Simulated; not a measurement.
# Bi4MnS7F, PBE +U: a self-consistent calculation at fixed positions

Program: an electronic-structure code (development build), plane waves with its own PAW datasets. The cell is a crystal's, with a point defect. It was generated, and needn't be a real material.

## Input

Lengths are in Å, energies in eV and positions fractional. Keys for the starting density, mixing and convergence are left out.

```yaml
crystal:
  lattice:
    - [-0.002496, 4.118161, -0.001264]
    - [6.696688, -2.063141, 0.01202]
    - [3.1038, 0.001748, -11.83989]
  atoms:
    - { symbol: Bi, position: [0.133451, 0.240193, 0.068549], spin: 0.0 }
    - { symbol: Bi, position: [0.888306, 0.751607, 0.927289], spin: 0.0 }
    - { symbol: Bi, position: [0.309589, 0.635392, 0.342458], spin: 0.0 }
    - { symbol: Bi, position: [0.719741, 0.347986, 0.65536], spin: 0.0 }
    - { symbol: Mn, position: [0.986432, 0.002575, 0.5082], spin: 4.5 }
    - { symbol: S, position: [0.923037, 0.923486, 0.300491], spin: 0.0 }
    - { symbol: S, position: [0.024241, 0.039667, 0.692299], spin: 0.0 }
    - { symbol: S, position: [0.245413, 0.521094, 0.849286], spin: 0.0 }
    - { symbol: S, position: [0.730418, 0.487409, 0.137818], spin: 0.0 }
    - { symbol: S, position: [0.335627, 0.697383, 0.554874], spin: 0.0 }
    - { symbol: S, position: [0.630468, 0.298755, 0.4537], spin: 0.0 }
    - { symbol: S, position: [0.546237, 0.000898, 0.002766], spin: 0.0 }
    - { symbol: F, position: [0.549166, 0.04034, 0.216893], spin: 0.0 }
kpoints:
  mp_grid: { grid: [5, 3, 2], shift: [0.5, 0.5, 0.0] }
magnetization:
  spin_polarized: true
scf:
  occupations: { method: fermi_dirac }
  lower_state_search: "off"
hamiltonian:
  pseudopotentials: { kind: paw }
  xc: pbe
  hubbard:
    projectors: atomic
    sites: [{ species: Mn, l: d, u: 7.45, j: 0.81 }]
total_charge: -1
basis:
  ecutwfc: 420
```

## Result

- Free energy: -60600.9203 eV per cell, -4661.6093 eV per atom (its zero depends on the PAW datasets)
- Energy extrapolated to zero smearing: -60600.9130 eV per cell
- Valence electrons: 125
- k-points at the start of the run: 16
- Spin: collinear
- Total spin moment of the cell: about 5.0 μB

Electrons near each atom are the smooth valence density's integral over a sphere (radii in Å: Bi 1.40, Mn 1.40, S 1.32, F 0.96). The spheres may overlap, only waves up to 11 Å⁻¹ are summed, and the values aren't ionic charges. The spin moments are the program's own, from other spheres that don't overlap.

| Atom | Electrons | Spin moment, μB |
|---|---|---|
| Bi 1 | 12.57 | 0.00 |
| Bi 2 | 12.62 | 0.00 |
| Bi 3 | 12.65 | 0.01 |
| Bi 4 | 12.63 | 0.01 |
| Mn 5 | 13.77 | 4.37 |
| S 6 | 5.25 | -0.01 |
| S 7 | 5.34 | -0.01 |
| S 8 | 5.20 | 0.00 |
| S 9 | 5.21 | 0.00 |
| S 10 | 5.23 | 0.00 |
| S 11 | 5.29 | 0.01 |
| S 12 | 5.25 | 0.00 |
| F 13 | 6.67 | 0.00 |

Eigenvalues of the Hubbard occupation matrices (spin up; spin down):

- Mn 5 3d: 0.99 1.00 1.00 1.00 1.00; 0.02 0.03 0.03 0.08 0.17

Long-wave Fourier components of the smooth valence density, as its integral over the cell times exp(-iG·r), in electrons:

| h k l | d, Å | Re | Im |
|---|---|---|---|
| 0 0 1 | 11.845 | -5.04 | -5.43 |
| 0 1 0 | 6.479 | 6.52 | -1.34 |
| 0 1 1 | 6.404 | -0.34 | -4.86 |
| 0 0 2 | 5.923 | 15.9 | -4.86 |
| 0 1 -1 | 5.163 | -7.14 | 5.18 |
| 0 1 2 | 5.051 | -22.0 | -5.83 |
| 0 0 3 | 3.948 | 7.97 | 7.09 |
| 1 -1 0 | 3.926 | 7.39 | 2.77 |
| 1 0 0 | 3.923 | 12.9 | 4.13 |
| 0 1 -2 | 3.909 | 37.8 | 4.71 |
| 0 1 3 | 3.827 | -30.9 | 7.33 |
| 1 -1 -1 | 3.814 | -7.29 | -5.40 |
| 1 0 1 | 3.813 | -8.86 | 8.60 |
| 1 -1 1 | 3.645 | 14.2 | 1.61 |

This state isn't known to be the ground state.
